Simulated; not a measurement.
# LaIn3, PBE: a self-consistent calculation at fixed positions

Program: an electronic-structure code (development build), plane waves with its own PAW datasets. The cell is a known structure type with other elements put in, then strained and with its atoms displaced. It was generated, and needn't be a real material.

## Input

Lengths are in Å, energies in eV and positions fractional. Keys for the starting density, mixing and convergence are left out.

```yaml
crystal:
  lattice:
    - [-0.004546, 3.771393, 3.768365]
    - [3.761453, 0.005037, 3.758782]
    - [3.770291, 3.770648, -0.003801]
  atoms:
    - { symbol: La, position: [0.526103, 0.550954, 0.524764] }
    - { symbol: In, position: [0.231113, 0.159481, 0.307988] }
    - { symbol: In, position: [0.771233, 0.765471, 0.75925] }
    - { symbol: In, position: [0.955172, 0.034565, 0.022138] }
kpoints:
  mp_grid: { grid: [4, 4, 4], shift: [0.5, 0.5, 0.5] }
magnetization:
  spin_polarized: false
scf:
  occupations: { method: fermi_dirac }
  lower_state_search: "off"
hamiltonian:
  pseudopotentials: { kind: paw }
  xc: pbe
basis:
  ecutwfc: 420
```

## Result

- Free energy: -23043.5677 eV per cell, -5760.8919 eV per atom (its zero depends on the PAW datasets)
- Energy extrapolated to zero smearing: -23043.5071 eV per cell
- Valence electrons: 50
- k-points at the start of the run: 32
- Spin: not polarised

Electrons near each atom are the smooth valence density's integral over a sphere (radii in Å: La 1.40, In 1.40). The spheres may overlap, only waves up to 11 Å⁻¹ are summed, and the values aren't ionic charges.

| Atom | Electrons |
|---|---|
| La 1 | 8.37 |
| In 2 | 11.62 |
| In 3 | 11.53 |
| In 4 | 11.43 |

Long-wave Fourier components of the smooth valence density, as its integral over the cell times exp(-iG·r), in electrons:

| h k l | d, Å | Re | Im |
|---|---|---|---|
| 1 0 0 | 4.356 | 5.45 | 3.77 |
| 0 0 1 | 4.355 | 0.33 | 0.25 |
| 1 1 1 | 4.349 | -1.28 | 3.10 |
| 0 1 0 | 4.341 | 9.63 | 1.50 |
| 1 0 1 | 3.768 | -3.41 | 3.44 |
| 0 1 1 | 3.768 | -4.36 | -6.14 |
| 1 1 0 | 3.765 | -1.87 | -5.72 |
| 1 0 -1 | 2.668 | 22.1 | 5.35 |
| 1 1 2 | 2.666 | 21.9 | -6.28 |
| 2 1 1 | 2.666 | 21.0 | -0.76 |
| 1 -1 0 | 2.663 | 21.7 | 0.53 |
| 0 1 -1 | 2.662 | 20.5 | 4.09 |
| 1 2 1 | 2.659 | 18.6 | -1.80 |
| 0 1 2 | 2.275 | 2.83 | -1.28 |

This state isn't known to be the ground state.
